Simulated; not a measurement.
# Hg4Br4S4Ni4, r2SCAN: a self-consistent calculation at fixed positions

Program: an electronic-structure code (development build), plane waves with its own PAW datasets. The cell is a known structure type with other elements put in, at an estimated volume. It was generated, and needn't be a real material.

## Input

Lengths are in Å, energies in eV and positions fractional. Keys for the starting density, mixing and convergence are left out.

```yaml
crystal:
  lattice:
    - [9.826868, 0.0, 0.0]
    - [0.0, 9.0167, 0.0]
    - [0.0, 0.0, 4.062718]
  atoms:
    - { symbol: Hg, position: [0.25, 0.22347, 0.5] }
    - { symbol: Hg, position: [0.75, 0.77653, 0.5] }
    - { symbol: Br, position: [0.25, 0.9779, 0.0] }
    - { symbol: Br, position: [0.75, 0.0221, 0.0] }
    - { symbol: Hg, position: [0.5, 0.5, 0.5] }
    - { symbol: Hg, position: [0.0, 0.5, 0.5] }
    - { symbol: S, position: [0.4852, 0.2428, 0.5] }
    - { symbol: S, position: [0.5148, 0.7572, 0.5] }
    - { symbol: S, position: [0.9852, 0.7572, 0.5] }
    - { symbol: S, position: [0.0148, 0.2428, 0.5] }
    - { symbol: Br, position: [0.25, 0.5371, 0.0] }
    - { symbol: Br, position: [0.75, 0.4629, 0.0] }
    - { symbol: Ni, position: [0.5758, 0.2064, 0.0] }
    - { symbol: Ni, position: [0.4242, 0.7936, 0.0] }
    - { symbol: Ni, position: [0.0758, 0.7936, 0.0] }
    - { symbol: Ni, position: [0.9242, 0.2064, 0.0] }
kpoints:
  mp_grid: { grid: [2, 2, 5], shift: [0.5, 0.5, 0.0] }
magnetization:
  spin_polarized: false
scf:
  occupations: { method: fermi_dirac }
  lower_state_search: "off"
hamiltonian:
  pseudopotentials: { kind: paw }
  xc: r2scan
basis:
  ecutwfc: 500
```

## Result

- Free energy: -93489.4269 eV per cell, -5843.0892 eV per atom (its zero depends on the PAW datasets)
- Energy extrapolated to zero smearing: -93489.1506 eV per cell
- Valence electrons: 204
- k-points at the start of the run: 3
- Spin: not polarised

Electrons near each atom are the smooth valence density's integral over a sphere (radii in Å: Hg 1.40, Br 1.40, S 1.32, Ni 1.38). The spheres may overlap, only waves up to 11 Å⁻¹ are summed, and the values aren't ionic charges.

| Atom | Electrons |
|---|---|
| Hg 1 | 18.73 |
| Hg 2 | 18.73 |
| Br 3 | 6.19 |
| Br 4 | 6.19 |
| Hg 5 | 18.70 |
| Hg 6 | 18.70 |
| S 7 | 5.62 |
| S 8 | 5.62 |
| S 9 | 5.62 |
| S 10 | 5.62 |
| Br 11 | 6.07 |
| Br 12 | 6.07 |
| Ni 13 | 17.55 |
| Ni 14 | 17.55 |
| Ni 15 | 17.55 |
| Ni 16 | 17.55 |

Long-wave Fourier components of the smooth valence density, as its integral over the cell times exp(-iG·r), in electrons:

| h k l | d, Å | Re | Im |
|---|---|---|---|
| 0 1 0 | 9.017 | -11.4 | 0.00 |
| 1 1 0 | 6.644 | -3.07 | 0.00 |
| 1 -1 0 | 6.644 | 3.07 | 0.00 |
| 2 0 0 | 4.913 | 34.1 | 0.00 |
| 0 2 0 | 4.508 | -50.6 | 0.00 |
| 2 1 0 | 4.314 | -25.9 | 0.00 |
| 2 -1 0 | 4.314 | -25.9 | 0.00 |
| 1 2 0 | 4.098 | 2.99 | 0.00 |
| 1 -2 0 | 4.098 | -2.99 | 0.00 |
| 0 0 1 | 4.063 | 2.48 | 0.00 |
| 0 1 1 | 3.704 | 39.6 | 0.00 |
| 0 1 -1 | 3.704 | 39.6 | 0.00 |
| 1 1 1 | 3.466 | 56.7 | 0.00 |
| 1 1 -1 | 3.466 | 56.7 | 0.00 |

This state isn't known to be the ground state.
